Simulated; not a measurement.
# PbVO3, a composed functional: a self-consistent calculation at fixed positions

Program: an electronic-structure code (development build), plane waves with its own PAW datasets. The cell is strained, with displaced atoms. It was generated, and needn't be a real material.

## Input

Lengths are in Å, energies in eV and positions fractional. Keys for the starting density, mixing and convergence are left out.

```yaml
crystal:
  lattice:
    - [3.850496, 0.051304, 0.026764]
    - [0.051304, 3.814075, -0.006712]
    - [0.032905, -0.008252, 4.739953]
  atoms:
    - { symbol: Pb, position: [0.002333, 0.988665, 0.99685] }
    - { symbol: V, position: [0.480929, 0.505687, 0.575869] }
    - { symbol: O, position: [0.501396, 0.51102, 0.211092] }
    - { symbol: O, position: [0.501947, 0.004209, 0.694332] }
    - { symbol: O, position: [0.999712, 0.505672, 0.683194] }
kpoints:
  mp_grid: { grid: [3, 3, 3], shift: [0, 0, 0] }
magnetization:
  spin_polarized: false
scf:
  occupations: { method: gaussian, width: 0.1136 }
hamiltonian:
  pseudopotentials: { kind: paw }
  xc:
    exchange: pbe
    correlation: pbe
    exx: { coeff: 0.213, omega: 0.21 }
basis:
  ecutwfc: 420
```

## Result

The hybrid ran on the mesh above. Its free energy and density were then corrected to a 5×5×4 mesh, by adding the change that a PBE run showed between the two meshes.

- Free energy: -16523.7158 eV per cell, -3304.7432 eV per atom (its zero depends on the PAW datasets)
- Valence electrons: 45
- k-points at the start of the run: 14
- Spin: not polarised

Electrons near each atom are the smooth valence density's integral over a sphere (radii in Å: Pb 1.40, V 1.40, O 0.95). The spheres may overlap, only waves up to 11 Å⁻¹ are summed, and the values aren't ionic charges.

| Atom | Electrons |
|---|---|
| Pb 1 | 11.88 |
| V 2 | 13.15 |
| O 3 | 5.66 |
| O 4 | 5.73 |
| O 5 | 5.72 |

Long-wave Fourier components of the smooth valence density, as the integral over the cell of the density times exp(-iG·r), in electrons:

| h k l | d, Å | Re | Im |
|---|---|---|---|
| 0 0 1 | 4.740 | -1.65 | 9.71 |
| 1 0 0 | 3.849 | -5.21 | -1.15 |
| 0 1 0 | 3.813 | -5.26 | 1.37 |
| 1 0 1 | 3.009 | 13.8 | 1.41 |
| 0 1 -1 | 2.976 | 13.7 | -0.57 |
| 1 0 -1 | 2.968 | 12.7 | 0.07 |
| 0 1 1 | 2.966 | 13.9 | 1.17 |
| 1 1 0 | 2.746 | 10.0 | 1.01 |
| 1 -1 0 | 2.673 | 9.69 | 0.65 |
| 1 1 1 | 2.384 | 2.54 | -7.79 |
| 0 0 2 | 2.370 | 0.98 | -12.4 |
| 1 1 -1 | 2.369 | 4.13 | 7.01 |
| 1 -1 1 | 2.341 | 3.21 | -8.59 |
| 1 -1 -1 | 2.316 | 3.31 | 5.98 |

This state isn't known to be the ground state.
